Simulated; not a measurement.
# Ba2CuBrO2, r2SCAN: a self-consistent calculation at fixed positions

Program: an electronic-structure code (development build), plane waves with its own PAW datasets. The cell is strained, with displaced atoms. It was generated, and needn't be a real material.

## Input

Lengths are in Å, energies in eV and positions fractional. Keys for the starting density, mixing and convergence are left out.

```yaml
crystal:
  lattice:
    - [4.368752, -0.060791, 0.040389]
    - [-2.237023, 3.863498, -0.035853]
    - [-2.109413, 1.266684, 9.706563]
  atoms:
    - { symbol: Ba, position: [0.711326, 0.22211, 0.215421] }
    - { symbol: Ba, position: [0.293992, 0.781439, 0.748337] }
    - { symbol: Cu, position: [0.485786, 0.492289, 0.519449] }
    - { symbol: Br, position: [0.005584, 0.994961, 0.00085] }
    - { symbol: O, position: [0.469516, 0.597355, 0.320727] }
    - { symbol: O, position: [0.549872, 0.41825, 0.697173] }
kpoints:
  mp_grid: { grid: [5, 5, 2], shift: [0.5, 0.5, 0.0] }
magnetization:
  spin_polarized: true
scf:
  occupations: { method: gaussian, width: 0.1749 }
hamiltonian:
  pseudopotentials: { kind: paw }
  xc: r2scan
basis:
  ecutwfc: 500
```

## Result

- Free energy: -22497.8284 eV per cell, -3749.6381 eV per atom (its zero depends on the PAW datasets)
- Energy extrapolated to zero smearing: -22497.8284 eV per cell
- Valence electrons: 58
- k-points at the start of the run: 26
- Spin: collinear, with every site's spin moment under 0.01 μB

Electrons near each atom are the smooth valence density's integral over a sphere (radii in Å: Ba 1.40, Cu 1.40, Br 1.40, O 0.95). The spheres may overlap, only waves up to 11 Å⁻¹ are summed, and the values aren't ionic charges.

| Atom | Electrons |
|---|---|
| Ba 1 | 7.35 |
| Ba 2 | 7.39 |
| Cu 3 | 19.10 |
| Br 4 | 6.16 |
| O 5 | 5.60 |
| O 6 | 5.74 |

Long-wave Fourier components of the smooth valence density, as its integral over the cell times exp(-iG·r), in electrons:

| h k l | d, Å | Re | Im |
|---|---|---|---|
| 0 0 1 | 9.730 | -14.5 | 2.65 |
| 0 0 2 | 4.865 | 1.56 | -5.99 |
| 0 1 0 | 3.803 | -18.8 | -0.20 |
| 1 -1 -1 | 3.797 | -21.6 | -3.23 |
| 1 -1 0 | 3.732 | 17.3 | 0.33 |
| 1 0 0 | 3.725 | -24.1 | -0.92 |
| 0 1 1 | 3.699 | 19.0 | -2.89 |
| 1 0 -1 | 3.622 | 16.2 | 4.36 |
| 0 1 -1 | 3.404 | 25.3 | 1.66 |
| 1 -1 -2 | 3.370 | 26.4 | 2.21 |
| 1 0 1 | 3.352 | 27.7 | -0.05 |
| 0 0 3 | 3.244 | -4.31 | 3.00 |
| 1 -1 1 | 3.239 | -9.01 | 0.55 |
| 0 1 2 | 3.192 | -12.1 | 1.98 |

This state isn't known to be the ground state.
